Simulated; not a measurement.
# Os4Si4Sm2, PBE: a self-consistent calculation at fixed positions

Program: an electronic-structure code (development build), plane waves with its own PAW datasets. The cell is strained, with displaced atoms. It was generated, and needn't be a real material.

## Input

Lengths are in Å, energies in eV and positions fractional. Keys for the starting density, mixing and convergence are left out.

```yaml
crystal:
  lattice:
    - [-2.10076, 2.202241, 5.023802]
    - [4.235685, -0.017972, 0.022045]
    - [2.064816, 6.16566, -4.852501]
  atoms:
    - { symbol: Os, position: [0.124594, 0.292722, 0.629667] }
    - { symbol: Os, position: [0.609332, 0.237407, 0.101795] }
    - { symbol: Os, position: [0.36718, 0.735722, 0.884944] }
    - { symbol: Os, position: [0.884463, 0.741435, 0.37436] }
    - { symbol: Si, position: [0.050608, 0.370134, 0.314578] }
    - { symbol: Si, position: [0.570318, 0.372799, 0.809734] }
    - { symbol: Si, position: [0.439924, 0.648422, 0.203113] }
    - { symbol: Si, position: [0.936391, 0.639553, 0.67037] }
    - { symbol: Sm, position: [0.035655, 0.009954, 0.019234] }
    - { symbol: Sm, position: [0.482522, 0.979577, 0.50117] }
kpoints:
  mp_grid: { grid: [4, 5, 3], shift: [0.0, 0.5, 0.5] }
magnetization:
  spin_polarized: true
scf:
  occupations: { method: fermi_dirac }
hamiltonian:
  pseudopotentials: { kind: paw }
  xc: pbe
basis:
  ecutwfc: 420
```

## Result

- Free energy: -64575.2937 eV per cell, -6457.5294 eV per atom (its zero depends on the PAW datasets)
- Energy extrapolated to zero smearing: -64574.9967 eV per cell
- Valence electrons: 112
- k-points at the start of the run: 31
- Spin: collinear
- Total spin moment of the cell: about 11.2 μB

Electrons near each atom are the smooth valence density's integral over a sphere (radii in Å: Os 1.40, Si 1.40, Sm 1.40). The spheres may overlap, only waves up to 11 Å⁻¹ are summed, and the values aren't ionic charges. The spin moments are the program's own, from other spheres that don't overlap.

| Atom | Electrons | Spin moment, μB |
|---|---|---|
| Os 1 | 15.07 | -0.04 |
| Os 2 | 15.04 | -0.05 |
| Os 3 | 14.94 | -0.08 |
| Os 4 | 15.12 | -0.04 |
| Si 5 | 3.97 | 0.00 |
| Si 6 | 3.94 | 0.00 |
| Si 7 | 3.87 | 0.00 |
| Si 8 | 4.11 | 0.00 |
| Sm 9 | 13.76 | 5.45 |
| Sm 10 | 13.75 | 5.46 |

Long-wave Fourier components of the smooth valence density, as the integral over the cell of the density times exp(-iG·r), in electrons:

| h k l | d, Å | Re | Im |
|---|---|---|---|
| 0 0 1 | 7.603 | 1.53 | -0.64 |
| 1 0 0 | 5.312 | 0.04 | -5.85 |
| 1 0 -1 | 4.989 | -27.1 | -0.24 |
| 0 1 0 | 3.914 | 12.8 | 1.35 |
| 1 0 1 | 3.914 | 12.4 | -2.95 |
| 1 -1 -1 | 3.884 | 18.9 | -0.34 |
| 0 0 2 | 3.801 | 19.7 | -2.29 |
| 1 -1 0 | 3.731 | -3.23 | -0.43 |
| 0 1 1 | 3.719 | 4.49 | -7.38 |
| 1 0 -2 | 3.546 | -3.04 | -0.64 |
| 0 1 -1 | 3.282 | 0.74 | 0.80 |
| 1 -1 -2 | 3.238 | -5.11 | -2.35 |
| 1 -1 1 | 2.989 | -14.5 | -4.17 |
| 0 1 2 | 2.962 | -13.9 | -2.41 |

This state isn't known to be the ground state. An open f shell has many self-consistent states, and a run often ends in a higher one.
